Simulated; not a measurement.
# YBr6LiCs2, PBE0: a self-consistent calculation at fixed positions

Program: an electronic-structure code (development build), plane waves with its own PAW datasets. The cell is a known structure type with other elements put in, at an estimated volume. It was generated, and needn't be a real material.

## Input

Lengths are in Å, energies in eV and positions fractional. Keys for the starting density, mixing and convergence are left out.

```yaml
crystal:
  lattice:
    - [0.0, 5.40129, 5.40129]
    - [5.40129, 0.0, 5.40129]
    - [5.40129, 5.40129, 0.0]
  atoms:
    - { symbol: "Y", position: [0.0, 0.0, 0.0] }
    - { symbol: Br, position: [0.74954, 0.25046, 0.25046] }
    - { symbol: Br, position: [0.25046, 0.74954, 0.25046] }
    - { symbol: Br, position: [0.25046, 0.74954, 0.74954] }
    - { symbol: Br, position: [0.74954, 0.25046, 0.74954] }
    - { symbol: Br, position: [0.25046, 0.25046, 0.74954] }
    - { symbol: Br, position: [0.74954, 0.74954, 0.25046] }
    - { symbol: Li, position: [0.5, 0.5, 0.5] }
    - { symbol: Cs, position: [0.25, 0.25, 0.25] }
    - { symbol: Cs, position: [0.75, 0.75, 0.75] }
kpoints:
  mp_grid: { grid: [2, 2, 2], shift: [0, 0, 0] }
magnetization:
  spin_polarized: false
scf:
  occupations: { method: gaussian, width: 0.0224 }
hamiltonian:
  pseudopotentials: { kind: paw }
  xc: pbe0
basis:
  ecutwfc: 420
```

## Result

The hybrid ran on the mesh above. Its free energy and density were then corrected to a 3×3×3 mesh, by adding the change that a PBE run showed between the two meshes.

- Free energy: -32134.1658 eV per cell, -3213.4166 eV per atom (its zero depends on the PAW datasets)
- Valence electrons: 74
- k-points at the start of the run: 3
- Spin: not polarised

Electrons near each atom are the smooth valence density's integral over a sphere (radii in Å: Y 1.40, Br 1.40, Li 1.40, Cs 1.40). The spheres may overlap, only waves up to 11 Å⁻¹ are summed, and the values aren't ionic charges.

| Atom | Electrons |
|---|---|
| Y 1 | 8.87 |
| Br 2 | 6.18 |
| Br 3 | 6.18 |
| Br 4 | 6.18 |
| Br 5 | 6.18 |
| Br 6 | 6.18 |
| Br 7 | 6.18 |
| Li 8 | 2.56 |
| Cs 9 | 6.68 |
| Cs 10 | 6.68 |

Long-wave Fourier components of the smooth valence density, as the integral over the cell of the density times exp(-iG·r), in electrons:

| h k l | d, Å | Re | Im |
|---|---|---|---|
| 0 0 1 | 6.237 | 6.20 | 0.00 |
| 0 1 0 | 6.237 | 6.20 | 0.00 |
| 1 0 0 | 6.237 | 6.20 | 0.00 |
| 1 1 1 | 6.237 | 6.20 | 0.00 |
| 0 1 1 | 5.401 | 9.10 | 0.00 |
| 1 0 1 | 5.401 | 9.10 | 0.00 |
| 1 1 0 | 5.401 | 9.10 | 0.00 |
| 0 1 -1 | 3.819 | 9.04 | 0.00 |
| 1 0 -1 | 3.819 | 9.04 | 0.00 |
| 1 1 2 | 3.819 | 9.04 | 0.00 |
| 1 2 1 | 3.819 | 9.04 | 0.00 |
| 1 -1 0 | 3.819 | 9.04 | 0.00 |
| 2 1 1 | 3.819 | 9.04 | 0.00 |
| 1 1 -1 | 3.257 | 3.80 | 0.00 |

This state isn't known to be the ground state.
